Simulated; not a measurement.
# S4Si4Ni4, PBE: a self-consistent calculation at fixed positions

Program: an electronic-structure code (development build), plane waves with its own PAW datasets. The cell is a known structure type with other elements put in, then strained and with its atoms displaced. It was generated, and needn't be a real material.

## Input

Lengths are in Å, energies in eV and positions fractional. Keys for the starting density, mixing and convergence are left out.

```yaml
crystal:
  lattice:
    - [5.560665, -0.044358, 0.046001]
    - [-0.044358, 5.393783, -0.00821]
    - [0.046001, -0.00821, 5.374132]
  atoms:
    - { symbol: S, position: [0.642196, 0.63909, 0.642371] }
    - { symbol: S, position: [0.841614, 0.355279, 0.132078] }
    - { symbol: S, position: [0.128733, 0.854263, 0.354417] }
    - { symbol: S, position: [0.35857, 0.133857, 0.859886] }
    - { symbol: Si, position: [0.407591, 0.406392, 0.409273] }
    - { symbol: Si, position: [0.072974, 0.591002, 0.912646] }
    - { symbol: Si, position: [0.912696, 0.08041, 0.579884] }
    - { symbol: Si, position: [0.601064, 0.920047, 0.090544] }
    - { symbol: Ni, position: [0.992193, 0.98654, 0.997774] }
    - { symbol: Ni, position: [0.518074, 0.002627, 0.509095] }
    - { symbol: Ni, position: [0.502881, 0.50904, 0.984459] }
    - { symbol: Ni, position: [0.993492, 0.493342, 0.499201] }
kpoints:
  mp_grid: { grid: [3, 4, 4], shift: [0.5, 0.5, 0.0] }
magnetization:
  spin_polarized: false
scf:
  occupations: { method: fermi_dirac }
  lower_state_search: "off"
hamiltonian:
  pseudopotentials: { kind: paw }
  xc: pbe
basis:
  ecutwfc: 420
```

## Result

- Free energy: -29513.8083 eV per cell, -2459.4840 eV per atom (its zero depends on the PAW datasets)
- Energy extrapolated to zero smearing: -29513.7929 eV per cell
- Valence electrons: 112
- k-points at the start of the run: 24
- Spin: not polarised

Electrons near each atom are the smooth valence density's integral over a sphere (radii in Å: S 1.32, Si 1.40, Ni 1.38). The spheres may overlap, only waves up to 11 Å⁻¹ are summed, and the values aren't ionic charges.

| Atom | Electrons |
|---|---|
| S 1 | 5.79 |
| S 2 | 5.70 |
| S 3 | 5.71 |
| S 4 | 5.66 |
| Si 5 | 3.45 |
| Si 6 | 3.61 |
| Si 7 | 3.70 |
| Si 8 | 3.60 |
| Ni 9 | 18.41 |
| Ni 10 | 18.32 |
| Ni 11 | 18.37 |
| Ni 12 | 18.32 |

Long-wave Fourier components of the smooth valence density, as its integral over the cell times exp(-iG·r), in electrons:

| h k l | d, Å | Re | Im |
|---|---|---|---|
| 1 0 0 | 5.559 | 0.26 | 4.53 |
| 0 1 0 | 5.393 | 0.29 | 1.44 |
| 0 0 1 | 5.374 | 0.23 | 2.58 |
| 1 -1 0 | 3.903 | 0.23 | -2.90 |
| 1 0 1 | 3.897 | -0.22 | -6.84 |
| 1 1 0 | 3.840 | 0.26 | -1.50 |
| 1 0 -1 | 3.832 | -0.23 | 4.79 |
| 0 1 -1 | 3.812 | 0.26 | -0.31 |
| 0 1 1 | 3.801 | -0.05 | -1.22 |
| 1 -1 1 | 3.179 | 49.5 | 3.41 |
| 1 1 1 | 3.139 | 50.4 | -4.07 |
| 1 -1 -1 | 3.137 | 49.7 | -6.60 |
| 1 1 -1 | 3.110 | 49.1 | 3.73 |
| 2 0 0 | 2.780 | 51.5 | -1.22 |

This state isn't known to be the ground state.
